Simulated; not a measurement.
# MoCl6K2, PBE: a self-consistent calculation at fixed positions

Program: an electronic-structure code (development build), plane waves with its own PAW datasets. The cell is strained, with displaced atoms. It was generated, and needn't be a real material.

## Input

Lengths are in Å, energies in eV and positions fractional. Keys for the starting density, mixing and convergence are left out.

```yaml
crystal:
  lattice:
    - [0.03997, 4.8488, 4.61152]
    - [4.966035, -0.055856, 4.707346]
    - [4.740769, 4.719361, 0.169409]
  atoms:
    - { symbol: Mo, position: [0.944204, 0.007741, 0.037548] }
    - { symbol: Cl, position: [0.809175, 0.259467, 0.220834] }
    - { symbol: Cl, position: [0.248126, 0.770311, 0.231135] }
    - { symbol: Cl, position: [0.233312, 0.801852, 0.701957] }
    - { symbol: Cl, position: [0.77904, 0.237177, 0.770563] }
    - { symbol: Cl, position: [0.230552, 0.238999, 0.748233] }
    - { symbol: Cl, position: [0.737232, 0.776172, 0.269749] }
    - { symbol: K, position: [0.279402, 0.272782, 0.244962] }
    - { symbol: K, position: [0.764401, 0.723245, 0.751286] }
kpoints:
  mp_grid: { grid: [4, 3, 4], shift: [0.5, 0.0, 0.5] }
magnetization:
  spin_polarized: false
scf:
  occupations: { method: fermi_dirac }
  lower_state_search: "off"
hamiltonian:
  pseudopotentials: { kind: paw }
  xc: pbe
basis:
  ecutwfc: 420
```

## Result

- Free energy: -14518.0101 eV per cell, -1613.1122 eV per atom (its zero depends on the PAW datasets)
- Energy extrapolated to zero smearing: -14517.8686 eV per cell
- Valence electrons: 74
- k-points at the start of the run: 24
- Spin: not polarised

Electrons near each atom are the smooth valence density's integral over a sphere (radii in Å: Mo 1.40, Cl 1.28, K 1.40). The spheres may overlap, only waves up to 11 Å⁻¹ are summed, and the values aren't ionic charges.

| Atom | Electrons |
|---|---|
| Mo 1 | 13.45 |
| Cl 2 | 6.36 |
| Cl 3 | 6.26 |
| Cl 4 | 6.22 |
| Cl 5 | 6.47 |
| Cl 6 | 6.32 |
| Cl 7 | 6.54 |
| K 8 | 7.83 |
| K 9 | 7.82 |

Long-wave Fourier components of the smooth valence density, as its integral over the cell times exp(-iG·r), in electrons:

| h k l | d, Å | Re | Im |
|---|---|---|---|
| 0 1 0 | 5.609 | 13.2 | -0.99 |
| 1 1 1 | 5.531 | 15.8 | 0.28 |
| 1 0 0 | 5.457 | 14.0 | 3.20 |
| 0 0 1 | 5.267 | 11.1 | -2.54 |
| 0 1 1 | 4.825 | 7.27 | -5.30 |
| 1 0 1 | 4.809 | 7.57 | 5.55 |
| 1 1 0 | 4.569 | 7.02 | -0.23 |
| 1 -1 0 | 3.475 | 11.3 | 2.98 |
| 1 2 1 | 3.416 | 11.5 | 0.65 |
| 1 1 2 | 3.341 | 11.3 | -3.32 |
| 2 1 1 | 3.341 | 9.80 | 0.03 |
| 0 1 -1 | 3.284 | 10.3 | -1.58 |
| 1 0 -1 | 3.227 | 10.3 | 4.04 |
| 0 2 1 | 2.969 | 11.2 | -2.56 |

This state isn't known to be the ground state.
